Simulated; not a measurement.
# ErF5, a composed functional: a self-consistent calculation at fixed positions

Program: an electronic-structure code (development build), plane waves with its own PAW datasets. The system is an isolated atom, molecule or cluster in a periodic box.

## Input

Lengths are in Å, energies in eV and positions fractional. Keys for the starting density, mixing and convergence are left out.

```yaml
crystal:
  lattice:
    - [11.204107, 0.0, 0.0]
    - [0.0, 11.346321, 0.0]
    - [0.0, 0.0, 11.146457]
  atoms:
    - { symbol: Er, position: [0.455714195, 0.499413598, 0.517420563], spin: 3 }
    - { symbol: F, position: [0.365197032, 0.367554608, 0.646401475] }
    - { symbol: F, position: [0.351779125, 0.571185191, 0.353598525] }
    - { symbol: F, position: [0.648220875, 0.55678484, 0.551297988] }
    - { symbol: F, position: [0.52249052, 0.347369938, 0.403433511] }
    - { symbol: F, position: [0.386730345, 0.652630062, 0.630276537] }
kpoints:
  mp_grid: { grid: [1, 1, 1], shift: [0.0, 0.0, 0.0] }
magnetization:
  spin_polarized: true
scf:
  occupations: { method: fermi_dirac }
hamiltonian:
  pseudopotentials: { kind: paw }
  xc:
    exchange: { pbe: { weight: 1.0, kappa: 0.784, mu: 0.2703 } }
    correlation: pbe
basis:
  ecutwfc: 420
```

## Result

- Free energy: -16212.0066 eV per cell, -2702.0011 eV per atom (its zero depends on the PAW datasets)
- Energy extrapolated to zero smearing: -16211.8249 eV per cell
- Valence electrons: 57
- k-points at the start of the run: 1
- Spin: collinear
- Total spin moment of the cell: about 5.0 μB

Electrons near each atom are the smooth valence density's integral over a sphere (radii in Å: Er 1.40, F 0.96). The spheres may overlap, only waves up to 11 Å⁻¹ are summed, and the values aren't ionic charges. The spin moments are the program's own, from other spheres that don't overlap.

| Atom | Electrons | Spin moment, μB |
|---|---|---|
| Er 1 | 19.60 | 2.98 |
| F 2 | 6.50 | 0.38 |
| F 3 | 6.50 | 0.38 |
| F 4 | 6.51 | 0.36 |
| F 5 | 6.50 | 0.40 |
| F 6 | 6.50 | 0.41 |

Long-wave Fourier components of the smooth valence density, as its integral over the cell times exp(-iG·r), in electrons:

| h k l | d, Å | Re | Im |
|---|---|---|---|
| 0 1 0 | 11.346 | -46.1 | 0.23 |
| 1 0 0 | 11.204 | -44.8 | -14.5 |
| 0 0 1 | 11.146 | -45.9 | 5.58 |
| 1 1 0 | 7.972 | 37.5 | 12.2 |
| 1 -1 0 | 7.972 | 35.3 | 9.13 |
| 0 1 1 | 7.952 | 36.5 | -3.72 |
| 0 1 -1 | 7.952 | 39.8 | 3.41 |
| 1 0 1 | 7.902 | 39.4 | 5.20 |
| 1 0 -1 | 7.902 | 34.7 | 12.5 |
| 1 1 1 | 6.484 | -28.7 | -8.61 |
| 1 1 -1 | 6.484 | -34.0 | -7.33 |
| 1 -1 1 | 6.484 | -33.0 | 0.60 |
| 1 -1 -1 | 6.484 | -27.9 | -11.2 |
| 0 2 0 | 5.673 | 22.5 | -2.80 |

This state isn't known to be the ground state.
